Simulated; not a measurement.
# F8Ag2Na2, PBE: a self-consistent calculation at fixed positions

Program: an electronic-structure code (development build), plane waves with its own PAW datasets. The cell matches entry 1509326 of the Crystallography Open Database, at 1.008 times its volume per atom.

## Input

Lengths are in Å, energies in eV and positions fractional. Keys for the starting density, mixing and convergence are left out.

```yaml
crystal:
  lattice:
    - [0.0, 5.555308, 0.0]
    - [5.555308, 0.0, 0.0]
    - [2.777654, 2.777654, -5.29459]
  atoms:
    - { symbol: F, position: [0.798, 0.298, 0.746] }
    - { symbol: F, position: [0.298, 0.456, 0.746] }
    - { symbol: F, position: [0.456, 0.956, 0.746] }
    - { symbol: F, position: [0.956, 0.798, 0.746] }
    - { symbol: F, position: [0.702, 0.544, 0.254] }
    - { symbol: F, position: [0.202, 0.702, 0.254] }
    - { symbol: F, position: [0.044, 0.202, 0.254] }
    - { symbol: F, position: [0.544, 0.044, 0.254] }
    - { symbol: Ag, position: [0.5, 0.0, 0.0] }
    - { symbol: Ag, position: [0.0, 0.5, 0.0] }
    - { symbol: Na, position: [0.25, 0.25, 0.5] }
    - { symbol: Na, position: [0.75, 0.75, 0.5] }
kpoints:
  mp_grid: { grid: [4, 4, 4], shift: [0.0, 0.0, 0.0] }
magnetization:
  spin_polarized: false
scf:
  occupations: { method: methfessel_paxton, width: 0.1126 }
  lower_state_search: "off"
hamiltonian:
  pseudopotentials: { kind: paw }
  xc: pbe
basis:
  ecutwfc: 420
```

## Result

- Free energy: -24619.0096 eV per cell, -2051.5841 eV per atom (its zero depends on the PAW datasets)
- Energy extrapolated to zero smearing: -24619.0096 eV per cell
- Valence electrons: 112
- k-points at the start of the run: 13
- Spin: not polarised

Electrons near each atom are the smooth valence density's integral over a sphere (radii in Å: F 0.96, Ag 1.40, Na 1.40). The spheres may overlap, only waves up to 11 Å⁻¹ are summed, and the values aren't ionic charges.

| Atom | Electrons |
|---|---|
| F 1 | 6.69 |
| F 2 | 6.69 |
| F 3 | 6.69 |
| F 4 | 6.69 |
| F 5 | 6.69 |
| F 6 | 6.69 |
| F 7 | 6.69 |
| F 8 | 6.69 |
| Ag 9 | 18.70 |
| Ag 10 | 18.70 |
| Na 11 | 8.28 |
| Na 12 | 8.28 |

Long-wave Fourier components of the smooth valence density, as its integral over the cell times exp(-iG·r), in electrons:

| h k l | d, Å | Re | Im |
|---|---|---|---|
| 0 0 1 | 5.295 | 15.2 | 0.00 |
| 1 1 1 | 3.928 | -25.4 | 0.00 |
| 1 -1 0 | 3.928 | -25.4 | 0.00 |
| 1 1 0 | 3.155 | -39.0 | 0.00 |
| 1 -1 1 | 3.155 | -39.0 | 0.00 |
| 1 -1 -1 | 3.155 | -39.0 | 0.00 |
| 1 1 2 | 3.155 | -39.0 | 0.00 |
| 0 2 1 | 2.778 | 13.5 | 0.00 |
| 2 0 1 | 2.778 | 13.5 | 0.00 |
| 0 0 2 | 2.647 | -5.26 | 0.00 |
| 0 2 0 | 2.460 | 9.27 | 0.00 |
| 2 0 0 | 2.460 | 9.27 | 0.00 |
| 0 2 2 | 2.460 | 9.27 | 0.00 |
| 2 0 2 | 2.460 | 9.27 | 0.00 |

This state isn't known to be the ground state.
